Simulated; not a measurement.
# Gd2Ni2, PBE: a self-consistent calculation at fixed positions

Program: an electronic-structure code (development build), plane waves with its own PAW datasets. The cell matches entry 1539780 of the Crystallography Open Database, at 0.990 times its volume per atom.

## Input

Lengths are in Å, energies in eV and positions fractional. Keys for the starting density, mixing and convergence are left out.

```yaml
crystal:
  lattice:
    - [1.88256311, 5.1648403, 0.0]
    - [1.88256311, -5.1648403, 0.0]
    - [0.0, 0.0, -4.20661667]
  atoms:
    - { symbol: Gd, position: [0.14, 0.86, 0.75] }
    - { symbol: Gd, position: [0.86, 0.14, 0.25] }
    - { symbol: Ni, position: [0.428, 0.572, 0.75] }
    - { symbol: Ni, position: [0.572, 0.428, 0.25] }
kpoints:
  mp_grid: { grid: [5, 5, 4], shift: [0.0, 0.0, 0.5] }
magnetization:
  spin_polarized: true
scf:
  occupations: { method: gaussian, width: 0.0102 }
hamiltonian:
  pseudopotentials: { kind: paw }
  xc: pbe
basis:
  ecutwfc: 420
```

## Result

- Free energy: -30345.5496 eV per cell, -7586.3874 eV per atom (its zero depends on the PAW datasets)
- Energy extrapolated to zero smearing: -30345.5494 eV per cell
- Valence electrons: 72
- k-points at the start of the run: 50 (the crystal's symmetry wasn't imposed)
- Spin: collinear
- Total spin moment of the cell: about 0.0 μB

Electrons near each atom are the smooth valence density's integral over a sphere (radii in Å: Gd 1.40, Ni 1.38). The spheres may overlap, only waves up to 11 Å⁻¹ are summed, and the values aren't ionic charges. The spin moments are the program's own, from other spheres that don't overlap.

| Atom | Electrons | Spin moment, μB |
|---|---|---|
| Gd 1 | 15.76 | -6.96 |
| Gd 2 | 15.76 | 6.97 |
| Ni 3 | 17.63 | 0.01 |
| Ni 4 | 17.63 | -0.01 |

Long-wave Fourier components of the smooth valence density, as its integral over the cell times exp(-iG·r), in electrons:

| h k l | d, Å | Re | Im |
|---|---|---|---|
| 1 -1 0 | 5.165 | 14.7 | 0.00 |
| 0 1 0 | 3.538 | -11.3 | 0.00 |
| 1 0 0 | 3.538 | -11.3 | 0.00 |
| 1 -1 1 | 3.262 | -0.42 | 0.00 |
| 1 -1 -1 | 3.262 | 0.42 | 0.00 |
| 0 1 1 | 2.707 | -25.9 | 0.00 |
| 0 1 -1 | 2.707 | 25.9 | 0.00 |
| 1 0 1 | 2.707 | 25.9 | 0.00 |
| 1 0 -1 | 2.707 | -25.9 | 0.00 |
| 2 -2 0 | 2.582 | -22.8 | 0.00 |
| 1 -2 0 | 2.541 | -20.8 | 0.00 |
| 2 -1 0 | 2.541 | -20.8 | 0.00 |
| 2 -2 1 | 2.201 | -27.3 | 0.00 |
| 2 -2 -1 | 2.201 | 27.3 | 0.00 |

This state isn't known to be the ground state.
